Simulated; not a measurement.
# Ir4Lu4Si4, r2SCAN: a self-consistent calculation at fixed positions

Program: an electronic-structure code (development build), plane waves with its own PAW datasets. The cell is disordered. It was generated, and needn't be a real material.

## Input

Lengths are in Å, energies in eV and positions fractional. Keys for the starting density, mixing and convergence are left out.

```yaml
crystal:
  lattice:
    - [6.065628, -0.385029, -0.096319]
    - [0.095011, 6.323441, -0.363014]
    - [0.504906, -1.328009, 6.027377]
  atoms:
    - { symbol: Ir, position: [0.916278, 0.450299, 0.176854] }
    - { symbol: Ir, position: [0.873019, 0.895247, 0.283456] }
    - { symbol: Ir, position: [0.20026, 0.151301, 0.210035] }
    - { symbol: Ir, position: [0.491343, 0.972392, 0.734128] }
    - { symbol: Lu, position: [0.600726, 0.262456, 0.456883] }
    - { symbol: Lu, position: [0.322774, 0.632716, 0.375188] }
    - { symbol: Lu, position: [0.185007, 0.704628, 0.924709] }
    - { symbol: Lu, position: [0.683164, 0.635704, 0.889042] }
    - { symbol: Si, position: [0.23043, 0.272068, 0.869362] }
    - { symbol: Si, position: [0.543306, 0.292136, 0.042376] }
    - { symbol: Si, position: [0.839346, 0.090096, 0.898344] }
    - { symbol: Si, position: [0.957933, 0.807325, 0.617614] }
kpoints:
  mp_grid: { grid: [3, 3, 3], shift: [0.0, 0.0, 0.0] }
magnetization:
  spin_polarized: false
scf:
  occupations: { method: fermi_dirac }
  lower_state_search: "off"
hamiltonian:
  pseudopotentials: { kind: paw }
  xc: r2scan
basis:
  ecutwfc: 500
```

## Result

- Free energy: -109327.4160 eV per cell, -9110.6180 eV per atom (its zero depends on the PAW datasets)
- Energy extrapolated to zero smearing: -109327.3087 eV per cell
- Valence electrons: 184
- k-points at the start of the run: 14
- Spin: not polarised

Electrons near each atom are the smooth valence density's integral over a sphere (radii in Å: Ir 1.40, Lu 1.40, Si 1.40). The spheres may overlap, only waves up to 11 Å⁻¹ are summed, and the values aren't ionic charges.

| Atom | Electrons |
|---|---|
| Ir 1 | 16.15 |
| Ir 2 | 16.07 |
| Ir 3 | 16.10 |
| Ir 4 | 16.21 |
| Lu 5 | 22.99 |
| Lu 6 | 22.97 |
| Lu 7 | 23.16 |
| Lu 8 | 23.15 |
| Si 9 | 3.75 |
| Si 10 | 4.18 |
| Si 11 | 3.83 |
| Si 12 | 3.72 |

Long-wave Fourier components of the smooth valence density, as its integral over the cell times exp(-iG·r), in electrons:

| h k l | d, Å | Re | Im |
|---|---|---|---|
| 0 1 0 | 6.099 | -14.5 | 23.1 |
| 1 0 0 | 6.057 | -13.2 | -2.77 |
| 0 0 1 | 5.950 | 10.3 | -19.5 |
| 0 1 -1 | 4.971 | 10.9 | 18.6 |
| 1 0 1 | 4.400 | 16.9 | -27.0 |
| 1 -1 0 | 4.357 | -15.9 | -11.5 |
| 1 1 0 | 4.241 | 13.1 | 10.4 |
| 1 0 -1 | 4.105 | 34.3 | 20.5 |
| 1 -1 1 | 4.003 | 15.3 | -16.7 |
| 0 1 1 | 3.786 | -31.0 | 31.6 |
| 1 1 -1 | 3.700 | -30.7 | -13.7 |
| 1 1 1 | 3.251 | -11.6 | -39.0 |
| 1 -1 -1 | 3.171 | 1.77 | 5.01 |
| 0 2 -1 | 3.065 | -2.45 | -14.1 |

This state isn't known to be the ground state.
